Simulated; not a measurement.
# Mo4B4, HSE06: a self-consistent calculation at fixed positions

Program: an electronic-structure code (development build), plane waves with its own PAW datasets. The cell is strained, with displaced atoms. It was generated, and needn't be a real material.

## Input

Lengths are in Å, energies in eV and positions fractional. Keys for the starting density, mixing and convergence are left out.

```yaml
crystal:
  lattice:
    - [0.050995, 3.031622, 0.02699]
    - [3.030678, 0.050995, -0.023452]
    - [1.604923, 1.467554, -8.524577]
  atoms:
    - { symbol: Mo, position: [0.181365, 0.145978, 0.623581] }
    - { symbol: Mo, position: [0.945082, 0.44972, 0.108508] }
    - { symbol: Mo, position: [0.559005, 0.063443, 0.885595] }
    - { symbol: Mo, position: [0.85712, 0.748465, 0.396208] }
    - { symbol: B, position: [0.388606, 0.312806, 0.29024] }
    - { symbol: B, position: [0.050591, 0.615317, 0.805352] }
    - { symbol: B, position: [0.342767, 0.932301, 0.206735] }
    - { symbol: B, position: [0.648724, 0.60393, 0.695965] }
kpoints:
  mp_grid: { grid: [4, 4, 1], shift: [0, 0, 0] }
magnetization:
  spin_polarized: false
scf:
  occupations: { method: fermi_dirac }
hamiltonian:
  pseudopotentials: { kind: paw }
  xc: hse06
basis:
  ecutwfc: 420
```

## Result

The hybrid ran on the mesh above. Its free energy and density were then corrected to a 6×6×2 mesh, by adding the change that a PBE run showed between the two meshes.

- Free energy: -20457.5769 eV per cell, -2557.1971 eV per atom (its zero depends on the PAW datasets)
- Valence electrons: 68
- k-points at the start of the run: 10
- Spin: not polarised

Electrons near each atom are the smooth valence density's integral over a sphere (radii in Å: Mo 1.40, B 1.15). The spheres may overlap, only waves up to 11 Å⁻¹ are summed, and the values aren't ionic charges.

| Atom | Electrons |
|---|---|
| Mo 1 | 13.40 |
| Mo 2 | 13.23 |
| Mo 3 | 13.35 |
| Mo 4 | 13.15 |
| B 5 | 3.76 |
| B 6 | 3.77 |
| B 7 | 3.83 |
| B 8 | 3.72 |

Long-wave Fourier components of the smooth valence density, as the integral over the cell of the density times exp(-iG·r), in electrons:

| h k l | d, Å | Re | Im |
|---|---|---|---|
| 0 0 1 | 8.525 | 0.34 | 1.45 |
| 0 0 2 | 4.262 | -0.46 | -0.27 |
| 1 0 0 | 2.993 | 6.82 | 3.02 |
| 0 1 1 | 2.990 | 3.89 | 4.49 |
| 0 1 0 | 2.974 | 2.99 | -2.76 |
| 1 0 1 | 2.974 | 0.53 | -3.94 |
| 0 0 3 | 2.841 | 0.32 | -1.35 |
| 1 0 -1 | 2.694 | -9.65 | 10.3 |
| 0 1 2 | 2.691 | -10.3 | 7.90 |
| 0 1 -1 | 2.656 | -8.94 | -13.4 |
| 1 0 2 | 2.654 | -8.06 | -6.99 |
| 1 0 -2 | 2.285 | 10.7 | 10.7 |
| 0 1 3 | 2.283 | 10.3 | 12.3 |
| 0 1 -2 | 2.247 | 8.55 | -5.61 |

This state isn't known to be the ground state.
